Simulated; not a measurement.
# O4Cu4Cs4, PBE: a self-consistent calculation at fixed positions

Program: an electronic-structure code (development build), plane waves with its own PAW datasets. The cell matches entry 1536958 of the Crystallography Open Database, at 1.038 times its volume per atom.

## Input

Lengths are in Å, energies in eV and positions fractional. Keys for the starting density, mixing and convergence are left out.

```yaml
crystal:
  lattice:
    - [2.98629663, 5.18286234, -5.14945065]
    - [2.98629663, -5.18286234, 0.0]
    - [2.98629663, 5.18286234, 5.14945065]
  atoms:
    - { symbol: O, position: [0.31195, 0.1261, 0.56195] }
    - { symbol: O, position: [0.81195, 0.1261, 0.06195] }
    - { symbol: O, position: [0.18805, 0.8739, 0.93805] }
    - { symbol: O, position: [0.68805, 0.8739, 0.43805] }
    - { symbol: Cu, position: [0.0, 0.0, 0.0] }
    - { symbol: Cu, position: [0.5, 0.0, 0.5] }
    - { symbol: Cu, position: [0.25, 0.0, 0.75] }
    - { symbol: Cu, position: [0.75, 0.0, 0.25] }
    - { symbol: Cs, position: [0.03925, 0.6715, 0.28925] }
    - { symbol: Cs, position: [0.53925, 0.6715, 0.78925] }
    - { symbol: Cs, position: [0.46075, 0.3285, 0.21075] }
    - { symbol: Cs, position: [0.96075, 0.3285, 0.71075] }
kpoints:
  mp_grid: { grid: [3, 4, 3], shift: [0.5, 0.0, 0.5] }
magnetization:
  spin_polarized: true
scf:
  occupations: { method: methfessel_paxton, width: 0.0117 }
hamiltonian:
  pseudopotentials: { kind: paw }
  xc: pbe
basis:
  ecutwfc: 420
```

## Result

- Free energy: -51455.0984 eV per cell, -4287.9249 eV per atom (its zero depends on the PAW datasets)
- Energy extrapolated to zero smearing: -51455.0984 eV per cell
- Valence electrons: 136
- k-points at the start of the run: 14
- Spin: collinear, with every site's spin moment under 0.01 μB

Electrons near each atom are the smooth valence density's integral over a sphere (radii in Å: O 0.95, Cu 1.40, Cs 1.40). The spheres may overlap, only waves up to 11 Å⁻¹ are summed, and the values aren't ionic charges.

| Atom | Electrons |
|---|---|
| O 1 | 5.62 |
| O 2 | 5.62 |
| O 3 | 5.62 |
| O 4 | 5.62 |
| Cu 5 | 19.14 |
| Cu 6 | 19.14 |
| Cu 7 | 19.14 |
| Cu 8 | 19.14 |
| Cs 9 | 6.71 |
| Cs 10 | 6.71 |
| Cs 11 | 6.71 |
| Cs 12 | 6.71 |

Long-wave Fourier components of the smooth valence density, as its integral over the cell times exp(-iG·r), in electrons:

| h k l | d, Å | Re | Im |
|---|---|---|---|
| 1 -1 1 | 5.183 | 55.0 | 0.00 |
| 0 1 0 | 5.175 | 73.3 | 0.00 |
| 1 0 1 | 5.175 | 73.3 | 0.00 |
| 0 1 -2 | 3.653 | 34.2 | 0.00 |
| 2 -1 0 | 3.653 | -34.2 | 0.00 |
| 0 0 2 | 3.650 | -0.40 | 0.00 |
| 1 -1 -1 | 3.650 | 0.40 | 0.00 |
| 1 1 -1 | 3.650 | -0.40 | 0.00 |
| 2 0 0 | 3.650 | 0.40 | 0.00 |
| 1 -2 1 | 2.991 | 56.7 | 0.00 |
| 2 -1 2 | 2.991 | 56.7 | 0.00 |
| 1 1 1 | 2.986 | 87.4 | 0.00 |
| 2 -2 2 | 2.591 | 34.6 | 0.00 |
| 0 2 0 | 2.587 | 48.9 | 0.00 |

This state isn't known to be the ground state.
